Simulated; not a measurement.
# Sr2, PBE: a self-consistent calculation at fixed positions

Program: an electronic-structure code (development build), plane waves with its own PAW datasets. The cell is strained, with displaced atoms. It was generated, and needn't be a real material.

## Input

Lengths are in Å, energies in eV and positions fractional. Keys for the starting density, mixing and convergence are left out.

```yaml
crystal:
  lattice:
    - [0.075532, 4.305419, 4.732332]
    - [2.458914, -2.287474, 2.538696]
    - [2.467752, 2.329659, -2.50535]
  atoms:
    - { symbol: Sr, position: [0.998119, 0.028698, 0.021994] }
    - { symbol: Sr, position: [0.479296, 0.538281, 0.490693] }
kpoints:
  mp_grid: { grid: [3, 5, 5], shift: [0.0, 0.0, 0.5] }
magnetization:
  spin_polarized: false
scf:
  occupations: { method: fermi_dirac }
  lower_state_search: "off"
hamiltonian:
  pseudopotentials: { kind: paw }
  xc: pbe
basis:
  ecutwfc: 420
```

## Result

- Free energy: -7088.4318 eV per cell, -3544.2159 eV per atom (its zero depends on the PAW datasets)
- Energy extrapolated to zero smearing: -7088.3893 eV per cell
- Valence electrons: 20
- k-points at the start of the run: 38
- Spin: not polarised

Electrons near each atom are the smooth valence density's integral over a sphere (radii in Å: Sr 1.40). The spheres may overlap, only waves up to 11 Å⁻¹ are summed, and the values aren't ionic charges.

| Atom | Electrons |
|---|---|
| Sr 1 | 7.97 |
| Sr 2 | 7.97 |

Long-wave Fourier components of the smooth valence density, as its integral over the cell times exp(-iG·r), in electrons:

| h k l | d, Å | Re | Im |
|---|---|---|---|
| 1 0 0 | 6.370 | 0.07 | -0.96 |
| 0 0 1 | 3.999 | -0.05 | -1.17 |
| 0 1 0 | 3.983 | 0.07 | 0.35 |
| 1 1 0 | 3.492 | 10.5 | -1.48 |
| 1 0 -1 | 3.442 | 10.4 | 1.16 |
| 0 1 -1 | 3.405 | 10.2 | -1.76 |
| 1 0 1 | 3.335 | 10.1 | 0.31 |
| 1 -1 0 | 3.273 | 9.62 | 2.78 |
| 2 0 0 | 3.185 | 9.62 | 1.37 |
| 1 1 -1 | 3.124 | 0.07 | 0.68 |
| 1 -1 1 | 2.895 | 0.39 | -1.59 |
| 2 1 0 | 2.580 | -0.05 | -0.66 |
| 2 0 -1 | 2.535 | 0.02 | -0.13 |
| 0 1 1 | 2.463 | 6.96 | -1.78 |

This state isn't known to be the ground state.
